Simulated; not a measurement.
# Na3F6H3, a composed functional: a self-consistent calculation at fixed positions

Program: an electronic-structure code (development build), plane waves with its own PAW datasets. The cell is a slab in vacuum. It was generated, and needn't be a real material.

## Input

Lengths are in Å, energies in eV and positions fractional. Keys for the starting density, mixing and convergence are left out.

```yaml
crystal:
  lattice:
    - [5.084753, 0.0, 0.0]
    - [1.113726, 3.310265, 0.0]
    - [0.0, 0.0, 15.960079]
  atoms:
    - { symbol: Na, position: [0.023032, 0.08212, 0.040473] }
    - { symbol: Na, position: [0.138551, 0.496278, 0.224536] }
    - { symbol: Na, position: [0.241603, 0.943991, 0.40768] }
    - { symbol: F, position: [0.333656, 0.921692, 0.145145] }
    - { symbol: F, position: [0.444032, 0.329009, 0.331782] }
    - { symbol: F, position: [0.568754, 0.763619, 0.516573] }
    - { symbol: F, position: [0.823323, 0.665624, 0.11735] }
    - { symbol: F, position: [0.930328, 0.104125, 0.301724] }
    - { symbol: F, position: [0.036891, 0.509296, 0.488726] }
    - { symbol: H, position: [0.577914, 0.801668, 0.130027] }
    - { symbol: H, position: [0.689758, 0.208975, 0.310804] }
    - { symbol: H, position: [0.805222, 0.653378, 0.500287] }
kpoints:
  mp_grid: { grid: [4, 5, 1], shift: [0.5, 0.0, 0.0] }
magnetization:
  spin_polarized: false
scf:
  occupations: { method: fermi_dirac }
  lower_state_search: "off"
hamiltonian:
  pseudopotentials: { kind: paw }
  xc:
    exchange: { pbe: { weight: 1.0, kappa: 1.046, mu: 0.1888 } }
    correlation: { pbe: { weight: 1.0, beta: 0.0829 } }
basis:
  ecutwfc: 420
```

## Result

- Free energy: -9333.9126 eV per cell, -777.8260 eV per atom (its zero depends on the PAW datasets)
- Energy extrapolated to zero smearing: -9333.8606 eV per cell
- Valence electrons: 72
- k-points at the start of the run: 10
- Spin: not polarised

Electrons near each atom are the smooth valence density's integral over a sphere (radii in Å: Na 1.40, F 0.96, H 0.66). The spheres may overlap, only waves up to 11 Å⁻¹ are summed, and the values aren't ionic charges.

| Atom | Electrons |
|---|---|
| Na 1 | 8.25 |
| Na 2 | 8.38 |
| Na 3 | 8.35 |
| F 4 | 6.75 |
| F 5 | 6.74 |
| F 6 | 6.67 |
| F 7 | 6.75 |
| F 8 | 6.76 |
| F 9 | 6.74 |
| H 10 | 0.76 |
| H 11 | 0.77 |
| H 12 | 0.88 |

Long-wave Fourier components of the smooth valence density, as its integral over the cell times exp(-iG·r), in electrons:

| h k l | d, Å | Re | Im |
|---|---|---|---|
| 0 0 1 | 15.960 | -8.55 | -39.9 |
| 0 0 2 | 7.980 | 6.29 | -3.32 |
| 0 0 3 | 5.320 | -7.99 | -9.68 |
| 1 0 0 | 4.819 | 12.1 | -11.2 |
| 1 0 1 | 4.614 | -1.71 | -3.37 |
| 1 0 -1 | 4.614 | 17.7 | 10.7 |
| 1 0 2 | 4.125 | 8.11 | 0.03 |
| 1 0 -2 | 4.125 | -3.27 | 7.35 |
| 0 0 4 | 3.990 | 3.58 | -7.52 |
| 1 0 3 | 3.572 | -0.62 | -1.04 |
| 1 0 -3 | 3.572 | 5.53 | 2.85 |
| 0 1 0 | 3.310 | 4.29 | 4.40 |
| 1 1 0 | 3.256 | -4.69 | -10.6 |
| 0 1 1 | 3.241 | 3.06 | -4.24 |

This state isn't known to be the ground state.
